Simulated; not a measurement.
# CrF5K2Na, a composed functional: a self-consistent calculation at fixed positions

Program: an electronic-structure code (development build), plane waves with its own PAW datasets. The cell is a crystal's, with a point defect. It was generated, and needn't be a real material.

## Input

Lengths are in Å, energies in eV and positions fractional. Keys for the starting density, mixing and convergence are left out.

```yaml
crystal:
  lattice:
    - [0.063447, 4.237321, 4.190736]
    - [4.223334, 0.106561, 4.147621]
    - [4.254933, 4.225807, 0.074961]
  atoms:
    - { symbol: Cr, position: [0.996122, 0.000827, 0.011143] }
    - { symbol: F, position: [0.773385, 0.216615, 0.222882] }
    - { symbol: F, position: [0.234368, 0.781615, 0.227647] }
    - { symbol: F, position: [0.2097, 0.783757, 0.774369] }
    - { symbol: F, position: [0.222846, 0.236657, 0.77151] }
    - { symbol: F, position: [0.775095, 0.756255, 0.220661] }
    - { symbol: K, position: [0.246914, 0.284787, 0.225049] }
    - { symbol: K, position: [0.757439, 0.740742, 0.738938] }
    - { symbol: Na, position: [0.495827, 0.510631, 0.493743] }
kpoints:
  mp_grid: { grid: [4, 4, 4], shift: [0.0, 0.0, 0.0] }
magnetization:
  spin_polarized: false
scf:
  occupations: { method: fermi_dirac }
  lower_state_search: "off"
hamiltonian:
  pseudopotentials: { kind: paw }
  xc: { exchange: r2scan, correlation: pbe }
basis:
  ecutwfc: 500
```

## Result

- Free energy: -12012.5913 eV per cell, -1334.7324 eV per atom (its zero depends on the PAW datasets)
- Energy extrapolated to zero smearing: -12012.5083 eV per cell
- Valence electrons: 76
- k-points at the start of the run: 36
- Spin: not polarised

Electrons near each atom are the smooth valence density's integral over a sphere (radii in Å: Cr 1.40, F 0.96, K 1.40, Na 1.40). The spheres may overlap, only waves up to 11 Å⁻¹ are summed, and the values aren't ionic charges.

| Atom | Electrons |
|---|---|
| Cr 1 | 14.38 |
| F 2 | 6.81 |
| F 3 | 6.79 |
| F 4 | 6.78 |
| F 5 | 6.78 |
| F 6 | 6.77 |
| K 7 | 7.82 |
| K 8 | 7.82 |
| Na 9 | 8.42 |

Long-wave Fourier components of the smooth valence density, as its integral over the cell times exp(-iG·r), in electrons:

| h k l | d, Å | Re | Im |
|---|---|---|---|
| 1 1 1 | 4.912 | 8.11 | -6.95 |
| 1 0 0 | 4.814 | 9.68 | -6.34 |
| 0 0 1 | 4.795 | 9.46 | -7.36 |
| 0 1 0 | 4.747 | 6.73 | 6.98 |
| 0 1 1 | 4.207 | 12.9 | -1.33 |
| 1 0 1 | 4.176 | 24.8 | -1.50 |
| 1 1 0 | 4.130 | 12.3 | 0.66 |
| 1 1 2 | 2.998 | 21.0 | -0.33 |
| 2 1 1 | 2.979 | 20.7 | -0.07 |
| 1 2 1 | 2.958 | 9.96 | -3.98 |
| 1 0 -1 | 2.937 | 10.4 | -1.05 |
| 1 -1 0 | 2.931 | 21.0 | -0.73 |
| 0 1 -1 | 2.896 | 20.1 | -0.24 |
| 1 2 2 | 2.558 | -4.79 | -6.39 |

This state isn't known to be the ground state.
